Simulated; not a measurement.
# PdRb2Br6, r2SCAN: a self-consistent calculation at fixed positions

Program: an electronic-structure code (development build), plane waves with its own PAW datasets. The cell is strained, with displaced atoms. It was generated, and needn't be a real material.

## Input

Lengths are in Å, energies in eV and positions fractional. Keys for the starting density, mixing and convergence are left out.

```yaml
crystal:
  lattice:
    - [0.028927, 5.006143, 5.038407]
    - [5.047201, -0.04824, 5.115575]
    - [4.998394, 5.034504, 0.000566]
  atoms:
    - { symbol: Pd, position: [0.007888, 0.977376, 0.028541] }
    - { symbol: Rb, position: [0.248755, 0.284618, 0.234033] }
    - { symbol: Rb, position: [0.74557, 0.768912, 0.745621] }
    - { symbol: Br, position: [0.754653, 0.259671, 0.240365] }
    - { symbol: Br, position: [0.245683, 0.777773, 0.234535] }
    - { symbol: Br, position: [0.225414, 0.741168, 0.781975] }
    - { symbol: Br, position: [0.742324, 0.265543, 0.73786] }
    - { symbol: Br, position: [0.269335, 0.230955, 0.754579] }
    - { symbol: Br, position: [0.781511, 0.728973, 0.241442] }
kpoints:
  mp_grid: { grid: [3, 3, 3], shift: [0.5, 0.0, 0.5] }
magnetization:
  spin_polarized: false
scf:
  occupations: { method: fermi_dirac }
  lower_state_search: "off"
hamiltonian:
  pseudopotentials: { kind: paw }
  xc: r2scan
basis:
  ecutwfc: 500
```

## Result

- Free energy: -30308.1317 eV per cell, -3367.5702 eV per atom (its zero depends on the PAW datasets)
- Energy extrapolated to zero smearing: -30308.1176 eV per cell
- Valence electrons: 78
- k-points at the start of the run: 14
- Spin: not polarised

Electrons near each atom are the smooth valence density's integral over a sphere (radii in Å: Pd 1.40, Rb 1.40, Br 1.40). The spheres may overlap, only waves up to 11 Å⁻¹ are summed, and the values aren't ionic charges.

| Atom | Electrons |
|---|---|
| Pd 1 | 17.43 |
| Rb 2 | 7.47 |
| Rb 3 | 7.46 |
| Br 4 | 6.09 |
| Br 5 | 6.24 |
| Br 6 | 6.12 |
| Br 7 | 6.03 |
| Br 8 | 6.05 |
| Br 9 | 6.12 |

Long-wave Fourier components of the smooth valence density, as its integral over the cell times exp(-iG·r), in electrons:

| h k l | d, Å | Re | Im |
|---|---|---|---|
| 0 1 0 | 5.890 | 14.6 | 2.16 |
| 1 1 1 | 5.816 | 15.3 | -1.34 |
| 0 0 1 | 5.814 | 18.0 | -2.75 |
| 1 0 0 | 5.771 | 16.9 | -0.74 |
| 1 1 0 | 5.076 | 12.2 | 3.32 |
| 1 0 1 | 5.044 | 11.8 | -7.38 |
| 0 1 1 | 5.008 | 12.1 | 2.44 |
| 0 1 -1 | 3.605 | 14.5 | 3.12 |
| 1 2 1 | 3.593 | 15.0 | -3.62 |
| 1 -1 0 | 3.561 | 14.7 | -4.48 |
| 2 1 1 | 3.551 | 15.2 | -0.92 |
| 1 1 2 | 3.547 | 14.9 | -3.67 |
| 1 0 -1 | 3.538 | 15.5 | 1.17 |
| 1 2 0 | 3.082 | 11.5 | 2.19 |

This state isn't known to be the ground state.
